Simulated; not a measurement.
# As2Mg2Na2, r2SCAN: a self-consistent calculation at fixed positions

Program: an electronic-structure code (development build), plane waves with its own PAW datasets. The cell is strained, with displaced atoms. It was generated, and needn't be a real material.

## Input

Lengths are in Å, energies in eV and positions fractional. Keys for the starting density, mixing and convergence are left out.

```yaml
crystal:
  lattice:
    - [4.576845, -0.107571, 0.056441]
    - [-0.107571, 4.552394, -0.053675]
    - [0.091109, -0.086643, 7.3601]
  atoms:
    - { symbol: As, position: [0.250257, 0.251869, 0.217135] }
    - { symbol: As, position: [0.741395, 0.741516, 0.789328] }
    - { symbol: Mg, position: [0.753739, 0.251893, 0.998583] }
    - { symbol: Mg, position: [0.25498, 0.765471, 0.010912] }
    - { symbol: Na, position: [0.2528, 0.250373, 0.630043] }
    - { symbol: Na, position: [0.77774, 0.756391, 0.364832] }
kpoints:
  mp_grid: { grid: [4, 4, 3], shift: [0.5, 0.5, 0.0] }
magnetization:
  spin_polarized: false
scf:
  occupations: { method: fermi_dirac }
  lower_state_search: "off"
hamiltonian:
  pseudopotentials: { kind: paw }
  xc: r2scan
basis:
  ecutwfc: 500
```

## Result

- Free energy: -16563.7304 eV per cell, -2760.6217 eV per atom (its zero depends on the PAW datasets)
- Energy extrapolated to zero smearing: -16563.7304 eV per cell
- Valence electrons: 68
- k-points at the start of the run: 24
- Spin: not polarised

Electrons near each atom are the smooth valence density's integral over a sphere (radii in Å: As 1.40, Mg 1.40, Na 1.40). The spheres may overlap, only waves up to 11 Å⁻¹ are summed, and the values aren't ionic charges.

| Atom | Electrons |
|---|---|
| As 1 | 14.09 |
| As 2 | 14.07 |
| Mg 3 | 8.88 |
| Mg 4 | 8.89 |
| Na 5 | 8.17 |
| Na 6 | 8.17 |

Long-wave Fourier components of the smooth valence density, as the integral over the cell of the density times exp(-iG·r), in electrons:

| h k l | d, Å | Re | Im |
|---|---|---|---|
| 0 0 1 | 7.357 | 13.5 | -0.85 |
| 1 0 0 | 4.572 | 0.43 | -0.13 |
| 0 1 0 | 4.548 | 0.17 | -0.06 |
| 1 0 1 | 3.925 | -14.0 | -0.90 |
| 0 1 -1 | 3.908 | 12.0 | 1.36 |
| 1 0 -1 | 3.842 | 11.8 | 2.35 |
| 0 1 1 | 3.830 | -11.2 | -0.17 |
| 0 0 2 | 3.679 | -6.67 | -0.12 |
| 1 -1 0 | 3.302 | 20.6 | -1.31 |
| 1 1 0 | 3.152 | -19.8 | -0.59 |
| 1 -1 1 | 3.051 | -19.1 | 0.52 |
| 1 -1 -1 | 2.975 | -17.8 | 0.07 |
| 1 0 2 | 2.900 | -22.4 | 1.05 |
| 1 1 1 | 2.898 | 20.1 | -2.61 |

This state isn't known to be the ground state.
